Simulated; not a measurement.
# F6FeSn, r2SCAN +U: a self-consistent calculation at fixed positions

Program: an electronic-structure code (development build), plane waves with its own PAW datasets. The cell is a known structure type with other elements put in, at an estimated volume. It was generated, and needn't be a real material.

## Input

Lengths are in Å, energies in eV and positions fractional. Keys for the starting density, mixing and convergence are left out.

```yaml
crystal:
  lattice:
    - [5.22188461, 0.0, 0.0]
    - [-2.6109418, 4.52228782, 0.0]
    - [0.0, -3.01485551, 4.6902924]
  atoms:
    - { symbol: F, position: [0.421, 0.23, 0.249] }
    - { symbol: F, position: [0.019, 0.44, 0.249] }
    - { symbol: F, position: [0.809, 0.828, 0.249] }
    - { symbol: F, position: [0.579, 0.77, 0.751] }
    - { symbol: F, position: [0.981, 0.56, 0.751] }
    - { symbol: F, position: [0.191, 0.172, 0.751] }
    - { symbol: Fe, position: [0.5, 0.0, 0.5] }
    - { symbol: Sn, position: [0.0, 0.0, 0.0] }
kpoints:
  mp_grid: { grid: [4, 5, 4], shift: [0.5, 0.0, 0.5] }
magnetization:
  spin_polarized: true
scf:
  occupations: { method: fermi_dirac }
hamiltonian:
  pseudopotentials: { kind: paw }
  xc: r2scan
  hubbard:
    projectors: all-electron-ortho-atomic
    sites: [{ species: Fe, l: d, u_eff: 1.51 }]
basis:
  ecutwfc: 500
```

## Result

- Free energy: -15384.3848 eV per cell, -1923.0481 eV per atom (its zero depends on the PAW datasets)
- Energy extrapolated to zero smearing: -15384.3848 eV per cell
- Valence electrons: 72
- k-points at the start of the run: 40
- Spin: collinear
- Total spin moment of the cell: about 4.0 μB

Electrons near each atom are the smooth valence density's integral over a sphere (radii in Å: F 0.96, Fe 1.40, Sn 1.40). The spheres may overlap, only waves up to 11 Å⁻¹ are summed, and the values aren't ionic charges. The spin moments are the program's own, from other spheres that don't overlap.

| Atom | Electrons | Spin moment, μB |
|---|---|---|
| F 1 | 6.73 | 0.01 |
| F 2 | 6.72 | 0.01 |
| F 3 | 6.72 | 0.01 |
| F 4 | 6.73 | 0.01 |
| F 5 | 6.72 | 0.01 |
| F 6 | 6.72 | 0.01 |
| Fe 7 | 14.40 | 3.70 |
| Sn 8 | 12.70 | 0.00 |

Eigenvalues of the Hubbard occupation matrices (spin up; spin down):

- Fe 7 3d: 1.00 1.00 1.00 1.00 1.00; 0.01 0.01 0.05 0.06 1.00

Long-wave Fourier components of the smooth valence density, as its integral over the cell times exp(-iG·r), in electrons:

| h k l | d, Å | Re | Im |
|---|---|---|---|
| 0 0 1 | 4.690 | -2.54 | 0.00 |
| 1 -1 0 | 4.305 | 3.12 | 0.00 |
| 0 1 -1 | 4.305 | 3.07 | 0.00 |
| 1 0 0 | 4.305 | 3.11 | 0.00 |
| 0 1 0 | 3.804 | 17.7 | 0.00 |
| 1 -1 1 | 3.804 | 17.6 | 0.00 |
| 1 0 -1 | 3.804 | 17.6 | 0.00 |
| 0 1 -2 | 2.777 | 21.8 | 0.00 |
| 1 0 1 | 2.777 | 21.8 | 0.00 |
| 1 -1 -1 | 2.777 | 21.8 | 0.00 |
| 1 -2 1 | 2.611 | 4.18 | 0.00 |
| 2 -1 0 | 2.611 | 4.08 | 0.00 |
| 1 1 -1 | 2.611 | 4.17 | 0.00 |
| 0 1 1 | 2.389 | -7.82 | 0.00 |

This state isn't known to be the ground state.
